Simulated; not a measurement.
# K4Ge4Cd4Se16, BLYP: a self-consistent calculation at fixed positions

Program: an electronic-structure code (development build), plane waves with its own PAW datasets. The cell is a slab in vacuum. It was generated, and needn't be a real material.

## Input

Lengths are in Å, energies in eV and positions fractional. Keys for the starting density, mixing and convergence are left out.

```yaml
crystal:
  lattice:
    - [10.770972, 0.0, 0.0]
    - [-0.116976, 6.414351, 0.0]
    - [0.0, 0.0, 27.2854577]
  atoms:
    - { symbol: K, position: [0.01185, 0.677486, 0.4589121] }
    - { symbol: K, position: [0.998614, 0.214281, 0.66622261] }
    - { symbol: K, position: [0.493773, 0.677214, 0.46208236] }
    - { symbol: K, position: [0.495162, 0.269417, 0.67151427] }
    - { symbol: Ge, position: [0.743001, 0.692747, 0.31152125] }
    - { symbol: Ge, position: [0.749688, 0.26058, 0.52916543] }
    - { symbol: Ge, position: [0.245026, 0.033562, 0.40952772] }
    - { symbol: Ge, position: [0.266262, 0.654148, 0.61389695] }
    - { symbol: Cd, position: [0.738542, 0.181506, 0.406192] }
    - { symbol: Cd, position: [0.751373, 0.726998, 0.61282222] }
    - { symbol: Cd, position: [0.242274, 0.648313, 0.33035081] }
    - { symbol: Cd, position: [0.248837, 0.216776, 0.53801588] }
    - { symbol: Se, position: [0.936184, 0.157098, 0.47227937] }
    - { symbol: Se, position: [0.901406, 0.776399, 0.6843283] }
    - { symbol: Se, position: [0.078101, 0.911251, 0.37114843] }
    - { symbol: Se, position: [0.07291, 0.5069, 0.56708233] }
    - { symbol: Se, position: [0.589789, 0.170767, 0.47345677] }
    - { symbol: Se, position: [0.579306, 0.765626, 0.68512086] }
    - { symbol: Se, position: [0.424911, 0.949392, 0.36014409] }
    - { symbol: Se, position: [0.431806, 0.512131, 0.56993941] }
    - { symbol: Se, position: [0.747406, 0.061956, 0.31951562] }
    - { symbol: Se, position: [0.755415, 0.654958, 0.51989099] }
    - { symbol: Se, position: [0.269073, 0.921054, 0.47820552] }
    - { symbol: Se, position: [0.253899, 0.50553, 0.68847875] }
    - { symbol: Se, position: [0.761734, 0.596272, 0.39975987] }
    - { symbol: Se, position: [0.741118, 0.179373, 0.59678179] }
    - { symbol: Se, position: [0.261433, 0.438439, 0.41791504] }
    - { symbol: Se, position: [0.255828, 0.013251, 0.6343338] }
kpoints:
  mp_grid: { grid: [2, 3, 1], shift: [0.5, 0.0, 0.0] }
magnetization:
  spin_polarized: false
scf:
  occupations: { method: fermi_dirac }
  lower_state_search: "off"
hamiltonian:
  pseudopotentials: { kind: paw }
  xc: blyp
efield:
  axis: 3
  dipole_correction: true
basis:
  ecutwfc: 420
```

## Result

- Free energy: -144163.9507 eV per cell, -5148.7125 eV per atom (its zero depends on the PAW datasets)
- Energy extrapolated to zero smearing: -144163.5289 eV per cell
- Valence electrons: 428
- k-points at the start of the run: 3
- Spin: not polarised

Electrons near each atom are the smooth valence density's integral over a sphere (radii in Å: K 1.40, Ge 1.40, Cd 1.40, Se 1.40). The spheres may overlap, only waves up to 11 Å⁻¹ are summed, and the values aren't ionic charges.

| Atom | Electrons |
|---|---|
| K 1 | 7.92 |
| K 2 | 7.85 |
| K 3 | 7.88 |
| K 4 | 7.86 |
| Ge 5 | 12.65 |
| Ge 6 | 13.63 |
| Ge 7 | 13.59 |
| Ge 8 | 13.14 |
| Cd 9 | 18.86 |
| Cd 10 | 18.74 |
| Cd 11 | 18.57 |
| Cd 12 | 18.65 |
| Se 13 | 14.86 |
| Se 14 | 14.79 |
| Se 15 | 15.11 |
| Se 16 | 14.87 |
| Se 17 | 15.09 |
| Se 18 | 14.70 |
| Se 19 | 14.90 |
| Se 20 | 14.98 |
| Se 21 | 14.99 |
| Se 22 | 14.95 |
| Se 23 | 15.46 |
| Se 24 | 14.98 |
| Se 25 | 14.94 |
| Se 26 | 15.52 |
| Se 27 | 14.91 |
| Se 28 | 14.95 |

Long-wave Fourier components of the smooth valence density, as its integral over the cell times exp(-iG·r), in electrons:

| h k l | d, Å | Re | Im |
|---|---|---|---|
| 0 0 1 | 27.285 | -316 | 8.85 |
| 0 0 2 | 13.643 | 84.5 | -2.24 |
| 1 0 0 | 10.769 | -5.24 | 2.21 |
| 1 0 1 | 10.017 | 10.6 | -2.17 |
| 1 0 -1 | 10.017 | -5.67 | 2.62 |
| 0 0 3 | 9.095 | 72.5 | -12.8 |
| 1 0 2 | 8.453 | 0.24 | 1.92 |
| 1 0 -2 | 8.453 | 4.71 | -4.60 |
| 1 0 3 | 6.949 | -14.2 | -9.12 |
| 1 0 -3 | 6.949 | 6.51 | -3.73 |
| 0 0 4 | 6.821 | -70.1 | 16.1 |
| 0 1 0 | 6.414 | 6.76 | 24.4 |
| 0 1 1 | 6.244 | -5.15 | -29.0 |
| 0 1 -1 | 6.244 | -3.74 | 34.6 |

This state isn't known to be the ground state.
